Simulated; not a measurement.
# Ti8Pd12, PBE: a self-consistent calculation at fixed positions

Program: an electronic-structure code (development build), plane waves with its own PAW datasets. The cell is a crystal's, with a point defect. It was generated, and needn't be a real material.

## Input

Lengths are in Å, energies in eV and positions fractional. Keys for the starting density, mixing and convergence are left out.

```yaml
crystal:
  lattice:
    - [-0.036174, 4.751674, -0.041307]
    - [6.877233, -2.390657, -4.696276]
    - [-6.944336, 2.472737, -4.841877]
  atoms:
    - { symbol: Ti, position: [0.321272, 0.48381, 0.271372] }
    - { symbol: Ti, position: [0.283221, 0.980062, 0.770893] }
    - { symbol: Ti, position: [0.700144, 0.022083, 0.227258] }
    - { symbol: Ti, position: [0.698236, 0.52005, 0.734965] }
    - { symbol: Ti, position: [0.90563, 0.217784, 0.018968] }
    - { symbol: Ti, position: [0.888302, 0.729047, 0.535749] }
    - { symbol: Ti, position: [0.115948, 0.279259, 0.460073] }
    - { symbol: Pd, position: [0.087275, 0.777942, 0.988701] }
    - { symbol: Pd, position: [0.720687, 0.369901, 0.381181] }
    - { symbol: Pd, position: [0.721971, 0.883305, 0.875293] }
    - { symbol: Pd, position: [0.272594, 0.126736, 0.122921] }
    - { symbol: Pd, position: [0.278571, 0.626734, 0.639072] }
    - { symbol: Pd, position: [0.923551, 0.57407, 0.168456] }
    - { symbol: Pd, position: [0.929054, 0.066833, 0.677336] }
    - { symbol: Pd, position: [0.085418, 0.930273, 0.333256] }
    - { symbol: Pd, position: [0.089397, 0.425503, 0.820675] }
    - { symbol: Pd, position: [0.486123, 0.816221, 0.424016] }
    - { symbol: Ti, position: [0.477402, 0.334516, 0.937953] }
    - { symbol: Pd, position: [0.519107, 0.672859, 0.069383] }
    - { symbol: Pd, position: [0.503263, 0.176234, 0.571052] }
kpoints:
  mp_grid: { grid: [4, 3, 3], shift: [0.0, 0.0, 0.0] }
magnetization:
  spin_polarized: false
scf:
  occupations: { method: tetrahedron }
  lower_state_search: "off"
hamiltonian:
  pseudopotentials: { kind: paw }
  xc: pbe
basis:
  ecutwfc: 420
```

## Result

- Free energy: -103679.5584 eV per cell, -5183.9779 eV per atom (its zero depends on the PAW datasets)
- Valence electrons: 312
- k-points at the start of the run: 19
- Spin: not polarised

Electrons near each atom are the smooth valence density's integral over a sphere (radii in Å: Ti 1.40, Pd 1.40). The spheres may overlap, only waves up to 11 Å⁻¹ are summed, and the values aren't ionic charges.

| Atom | Electrons |
|---|---|
| Ti 1 | 10.96 |
| Ti 2 | 10.99 |
| Ti 3 | 10.89 |
| Ti 4 | 10.95 |
| Ti 5 | 11.02 |
| Ti 6 | 10.89 |
| Ti 7 | 10.92 |
| Pd 8 | 17.39 |
| Pd 9 | 17.46 |
| Pd 10 | 17.46 |
| Pd 11 | 17.48 |
| Pd 12 | 17.43 |
| Pd 13 | 17.38 |
| Pd 14 | 17.48 |
| Pd 15 | 17.39 |
| Pd 16 | 17.44 |
| Pd 17 | 17.40 |
| Ti 18 | 11.05 |
| Pd 19 | 17.45 |
| Pd 20 | 17.42 |

Long-wave Fourier components of the smooth valence density, as its integral over the cell times exp(-iG·r), in electrons:

| h k l | d, Å | Re | Im |
|---|---|---|---|
| 0 0 1 | 7.896 | 2.62 | -1.04 |
| 0 1 0 | 7.790 | 4.09 | 10.9 |
| 0 1 -1 | 6.891 | -8.40 | 9.66 |
| 0 1 1 | 4.768 | -3.20 | 11.0 |
| 1 -1 1 | 4.513 | -5.03 | 1.20 |
| 1 0 0 | 4.470 | 10.8 | -5.36 |
| 1 0 1 | 4.282 | 11.7 | 3.69 |
| 1 -1 0 | 4.223 | 4.10 | -0.48 |
| 0 1 -2 | 4.163 | 3.52 | 2.98 |
| 0 2 -1 | 4.116 | -0.08 | -9.99 |
| 0 0 2 | 3.948 | 3.49 | -3.02 |
| 0 2 0 | 3.895 | 1.02 | -2.76 |
| 1 -1 2 | 3.671 | -9.14 | -9.30 |
| 1 -2 1 | 3.613 | -9.97 | 3.55 |

This state isn't known to be the ground state.
